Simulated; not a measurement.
# PdCl4K2, r2SCAN: a self-consistent calculation at fixed positions

Program: an electronic-structure code (development build), plane waves with its own PAW datasets. The cell is strained, with displaced atoms. It was generated, and needn't be a real material.

## Input

Lengths are in Å, energies in eV and positions fractional. Keys for the starting density, mixing and convergence are left out.

```yaml
crystal:
  lattice:
    - [7.005566, -0.090358, -0.143627]
    - [-0.090358, 7.046469, 0.06072]
    - [-0.083528, 0.035312, 4.129583]
  atoms:
    - { symbol: Pd, position: [0.988712, 0.032362, 0.021479] }
    - { symbol: Cl, position: [0.213039, 0.234957, 0.972778] }
    - { symbol: Cl, position: [0.73646, 0.232604, 0.053808] }
    - { symbol: Cl, position: [0.748059, 0.799913, 0.003102] }
    - { symbol: Cl, position: [0.239934, 0.73007, 0.076818] }
    - { symbol: K, position: [0.481596, 0.017561, 0.450562] }
    - { symbol: K, position: [0.979194, 0.525048, 0.4806] }
kpoints:
  mp_grid: { grid: [3, 3, 4], shift: [0.0, 0.0, 0.0] }
magnetization:
  spin_polarized: false
scf:
  occupations: { method: gaussian, width: 0.1047 }
  lower_state_search: "off"
hamiltonian:
  pseudopotentials: { kind: paw }
  xc: r2scan
basis:
  ecutwfc: 500
```

## Result

- Free energy: -14415.0091 eV per cell, -2059.2870 eV per atom (its zero depends on the PAW datasets)
- Energy extrapolated to zero smearing: -14415.0091 eV per cell
- Valence electrons: 64
- k-points at the start of the run: 19
- Spin: not polarised

Electrons near each atom are the smooth valence density's integral over a sphere (radii in Å: Pd 1.40, Cl 1.28, K 1.40). The spheres may overlap, only waves up to 11 Å⁻¹ are summed, and the values aren't ionic charges.

| Atom | Electrons |
|---|---|
| Pd 1 | 17.43 |
| Cl 2 | 6.40 |
| Cl 3 | 6.26 |
| Cl 4 | 6.26 |
| Cl 5 | 6.18 |
| K 6 | 7.85 |
| K 7 | 7.83 |

Long-wave Fourier components of the smooth valence density, as the integral over the cell of the density times exp(-iG·r), in electrons:

| h k l | d, Å | Re | Im |
|---|---|---|---|
| 0 1 0 | 7.044 | 18.5 | -3.14 |
| 1 0 0 | 7.000 | 17.6 | 1.39 |
| 1 -1 0 | 5.029 | 0.68 | 3.62 |
| 1 1 0 | 4.904 | 1.42 | 0.12 |
| 0 0 1 | 4.127 | 20.3 | -7.80 |
| 1 0 -1 | 3.619 | 13.3 | 1.74 |
| 0 1 1 | 3.586 | 15.5 | -5.89 |
| 0 1 -1 | 3.535 | 13.4 | -0.58 |
| 0 2 0 | 3.522 | 6.87 | -8.50 |
| 2 0 0 | 3.500 | 7.30 | 1.35 |
| 1 0 1 | 3.494 | 13.5 | 0.66 |
| 1 -1 -1 | 3.256 | 22.2 | 3.68 |
| 1 1 -1 | 3.184 | 21.2 | 2.38 |
| 1 -2 0 | 3.179 | 12.8 | 6.88 |

This state isn't known to be the ground state.
